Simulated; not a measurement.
# MoRb3F6, a composed functional: a self-consistent calculation at fixed positions

Program: an electronic-structure code (development build), plane waves with its own PAW datasets. The cell is a slab in vacuum. It was generated, and needn't be a real material.

## Input

Lengths are in Å, energies in eV and positions fractional. Keys for the starting density, mixing and convergence are left out.

```yaml
crystal:
  lattice:
    - [6.300661, 0.0, 0.0]
    - [-3.129101, 5.462462, 0.0]
    - [0.0, 0.0, 21.22523244]
  atoms:
    - { symbol: Mo, position: [0.038624, 0.964497, 0.40046676] }
    - { symbol: Rb, position: [0.688377, 0.309811, 0.52999748] }
    - { symbol: Rb, position: [0.343877, 0.609712, 0.47277833] }
    - { symbol: Rb, position: [0.031522, 0.943638, 0.59199144] }
    - { symbol: F, position: [0.854064, 0.101376, 0.4646451] }
    - { symbol: F, position: [0.341056, 0.11351, 0.46281141] }
    - { symbol: F, position: [0.505182, 0.470045, 0.59449682] }
    - { symbol: F, position: [0.078504, 0.473322, 0.59461237] }
    - { symbol: F, position: [0.504377, 0.908064, 0.59953324] }
    - { symbol: F, position: [0.895903, 0.643885, 0.45904131] }
kpoints:
  mp_grid: { grid: [4, 4, 1], shift: [0.5, 0.5, 0.0] }
magnetization:
  spin_polarized: false
scf:
  occupations: { method: fermi_dirac }
  lower_state_search: "off"
hamiltonian:
  pseudopotentials: { kind: paw }
  xc: { exchange: r2scan, correlation: pbe }
efield:
  axis: 3
  dipole_correction: true
basis:
  ecutwfc: 500
```

## Result

- Free energy: -19655.3721 eV per cell, -1965.5372 eV per atom (its zero depends on the PAW datasets)
- Energy extrapolated to zero smearing: -19655.1726 eV per cell
- Valence electrons: 83
- k-points at the start of the run: 8
- Spin: not polarised

Electrons near each atom are the smooth valence density's integral over a sphere (radii in Å: Mo 1.40, Rb 1.40, F 0.96). The spheres may overlap, only waves up to 11 Å⁻¹ are summed, and the values aren't ionic charges.

| Atom | Electrons |
|---|---|
| Mo 1 | 12.22 |
| Rb 2 | 7.65 |
| Rb 3 | 7.45 |
| Rb 4 | 7.44 |
| F 5 | 6.68 |
| F 6 | 6.71 |
| F 7 | 6.61 |
| F 8 | 6.59 |
| F 9 | 6.57 |
| F 10 | 6.71 |

Long-wave Fourier components of the smooth valence density, as its integral over the cell times exp(-iG·r), in electrons:

| h k l | d, Å | Re | Im |
|---|---|---|---|
| 0 0 1 | 21.225 | -73.5 | 4.14 |
| 0 0 2 | 10.613 | 48.9 | -5.70 |
| 0 0 3 | 7.075 | -18.7 | 2.89 |
| 1 0 0 | 5.467 | 9.37 | -2.34 |
| 0 1 0 | 5.463 | 8.21 | 0.82 |
| 1 -1 0 | 5.449 | 6.75 | -6.77 |
| 0 0 4 | 5.306 | -6.57 | 4.30 |
| 1 0 1 | 5.294 | -8.03 | -7.22 |
| 1 0 -1 | 5.294 | -6.95 | 9.64 |
| 0 1 1 | 5.290 | -5.60 | -7.81 |
| 0 1 -1 | 5.290 | -6.85 | 8.20 |
| 1 -1 1 | 5.278 | -9.39 | -0.18 |
| 1 -1 -1 | 5.278 | -0.14 | 12.4 |
| 1 0 2 | 4.860 | 3.80 | 15.1 |

This state isn't known to be the ground state.
